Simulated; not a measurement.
# Zn12Sc, PBE: a self-consistent calculation at fixed positions

Program: an electronic-structure code (development build), plane waves with its own PAW datasets. The cell is a crystal's, with a point defect. It was generated, and needn't be a real material.

## Input

Lengths are in Å, energies in eV and positions fractional. Keys for the starting density, mixing and convergence are left out.

```yaml
crystal:
  lattice:
    - [0.014447, -0.062751, 5.017965]
    - [4.28175, -4.329785, 2.575171]
    - [4.362803, 4.425284, -2.550398]
  atoms:
    - { symbol: Zn, position: [0.517035, 0.989308, 0.505504] }
    - { symbol: Zn, position: [0.488683, 0.496508, 0.993138] }
    - { symbol: Zn, position: [0.983839, 0.006126, 0.496931] }
    - { symbol: Zn, position: [0.987336, 0.519433, 0.998907] }
    - { symbol: Zn, position: [0.999796, 0.997737, 0.991976] }
    - { symbol: Zn, position: [0.008091, 0.365135, 0.364763] }
    - { symbol: Zn, position: [0.366464, 0.645127, 0.365612] }
    - { symbol: Zn, position: [0.988361, 0.6441, 0.631712] }
    - { symbol: Zn, position: [0.653765, 0.37081, 0.639446] }
    - { symbol: Zn, position: [0.48384, 0.781278, 0.762814] }
    - { symbol: Zn, position: [0.282998, 0.227005, 0.787283] }
    - { symbol: Sc, position: [0.533187, 0.2137, 0.239845] }
    - { symbol: Zn, position: [0.707819, 0.788338, 0.227334] }
kpoints:
  mp_grid: { grid: [4, 3, 3], shift: [0.5, 0.0, 0.0] }
magnetization:
  spin_polarized: false
scf:
  occupations: { method: fermi_dirac, width: 0.0299 }
  lower_state_search: "off"
hamiltonian:
  pseudopotentials: { kind: paw }
  xc: pbe
basis:
  ecutwfc: 420
```

## Result

- Free energy: -41961.5640 eV per cell, -3227.8126 eV per atom (its zero depends on the PAW datasets)
- Energy extrapolated to zero smearing: -41961.5543 eV per cell
- Valence electrons: 155
- k-points at the start of the run: 18
- Spin: not polarised

Electrons near each atom are the smooth valence density's integral over a sphere (radii in Å: Zn 1.40, Sc 1.40). The spheres may overlap, only waves up to 11 Å⁻¹ are summed, and the values aren't ionic charges.

| Atom | Electrons |
|---|---|
| Zn 1 | 11.76 |
| Zn 2 | 11.64 |
| Zn 3 | 11.85 |
| Zn 4 | 11.63 |
| Zn 5 | 10.98 |
| Zn 6 | 11.45 |
| Zn 7 | 11.47 |
| Zn 8 | 11.46 |
| Zn 9 | 11.50 |
| Zn 10 | 11.56 |
| Zn 11 | 11.51 |
| Sc 12 | 10.06 |
| Zn 13 | 11.59 |

Long-wave Fourier components of the smooth valence density, as its integral over the cell times exp(-iG·r), in electrons:

| h k l | d, Å | Re | Im |
|---|---|---|---|
| 0 0 1 | 6.197 | -12.3 | 2.49 |
| 0 1 0 | 6.061 | -8.69 | 3.88 |
| 1 1 -1 | 4.392 | -4.80 | 1.34 |
| 1 1 0 | 4.350 | -4.95 | -0.74 |
| 0 1 -1 | 4.344 | -13.3 | 0.26 |
| 1 0 -1 | 4.327 | -6.38 | -2.17 |
| 0 1 1 | 4.321 | -10.4 | -1.73 |
| 1 0 0 | 4.298 | -5.10 | 3.74 |
| 1 1 -2 | 3.117 | 10.5 | 3.66 |
| 0 0 2 | 3.098 | 7.63 | 3.61 |
| 1 2 -1 | 3.090 | 8.53 | -3.22 |
| 1 0 -2 | 3.089 | 5.97 | 0.95 |
| 1 1 1 | 3.072 | 7.50 | 1.31 |
| 1 2 0 | 3.072 | 6.90 | -0.92 |

This state isn't known to be the ground state.
